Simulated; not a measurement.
# Te4Sn4Na4, r2SCAN: a self-consistent calculation at fixed positions

Program: an electronic-structure code (development build), plane waves with its own PAW datasets. The cell is a known structure type with other elements put in, then strained and with its atoms displaced. It was generated, and needn't be a real material.

## Input

Lengths are in Å, energies in eV and positions fractional. Keys for the starting density, mixing and convergence are left out.

```yaml
crystal:
  lattice:
    - [7.886161, -0.243926, 0.102251]
    - [-0.146968, 4.945608, 0.083291]
    - [0.111179, 0.15031, 8.949248]
  atoms:
    - { symbol: Te, position: [0.276695, 0.235403, 0.896132] }
    - { symbol: Te, position: [0.223239, 0.717749, 0.380454] }
    - { symbol: Te, position: [0.782341, 0.253244, 0.617728] }
    - { symbol: Te, position: [0.705183, 0.755382, 0.094476] }
    - { symbol: Sn, position: [0.025615, 0.270172, 0.188003] }
    - { symbol: Sn, position: [0.487407, 0.760731, 0.700955] }
    - { symbol: Sn, position: [0.512963, 0.24362, 0.304685] }
    - { symbol: Sn, position: [0.992593, 0.734519, 0.805026] }
    - { symbol: Na, position: [0.142462, 0.225175, 0.555622] }
    - { symbol: Na, position: [0.326126, 0.744808, 0.084185] }
    - { symbol: Na, position: [0.63474, 0.257568, 0.927263] }
    - { symbol: Na, position: [0.858431, 0.778982, 0.423909] }
kpoints:
  mp_grid: { grid: [3, 4, 2], shift: [0.5, 0.0, 0.0] }
magnetization:
  spin_polarized: false
scf:
  occupations: { method: fermi_dirac }
  lower_state_search: "off"
hamiltonian:
  pseudopotentials: { kind: paw }
  xc: r2scan
basis:
  ecutwfc: 500
```

## Result

- Free energy: -58091.1299 eV per cell, -4840.9275 eV per atom (its zero depends on the PAW datasets)
- Energy extrapolated to zero smearing: -58091.0277 eV per cell
- Valence electrons: 156
- k-points at the start of the run: 14
- Spin: not polarised

Electrons near each atom are the smooth valence density's integral over a sphere (radii in Å: Te 1.40, Sn 1.40, Na 1.40). The spheres may overlap, only waves up to 11 Å⁻¹ are summed, and the values aren't ionic charges.

| Atom | Electrons |
|---|---|
| Te 1 | 14.11 |
| Te 2 | 14.15 |
| Te 3 | 14.11 |
| Te 4 | 14.10 |
| Sn 5 | 12.02 |
| Sn 6 | 11.99 |
| Sn 7 | 11.99 |
| Sn 8 | 11.99 |
| Na 9 | 8.34 |
| Na 10 | 8.40 |
| Na 11 | 8.39 |
| Na 12 | 8.30 |

Long-wave Fourier components of the smooth valence density, as its integral over the cell times exp(-iG·r), in electrons:

| h k l | d, Å | Re | Im |
|---|---|---|---|
| 0 0 1 | 8.943 | 2.76 | -0.61 |
| 1 0 0 | 7.873 | -0.09 | -3.07 |
| 1 0 1 | 5.990 | -14.5 | -0.72 |
| 1 0 -1 | 5.832 | -5.60 | -0.94 |
| 0 1 0 | 4.936 | -0.54 | -0.21 |
| 0 0 2 | 4.471 | -4.08 | 1.04 |
| 0 1 1 | 4.387 | 3.68 | 3.09 |
| 1 -1 0 | 4.303 | -2.62 | 1.82 |
| 0 1 -1 | 4.260 | -5.42 | -1.35 |
| 1 1 0 | 4.072 | -1.76 | 1.57 |
| 2 0 0 | 3.937 | -11.5 | -5.12 |
| 1 0 2 | 3.934 | 24.3 | 0.80 |
| 1 -1 -1 | 3.901 | 9.74 | -2.22 |
| 1 -1 1 | 3.854 | 17.0 | -2.32 |

This state isn't known to be the ground state.
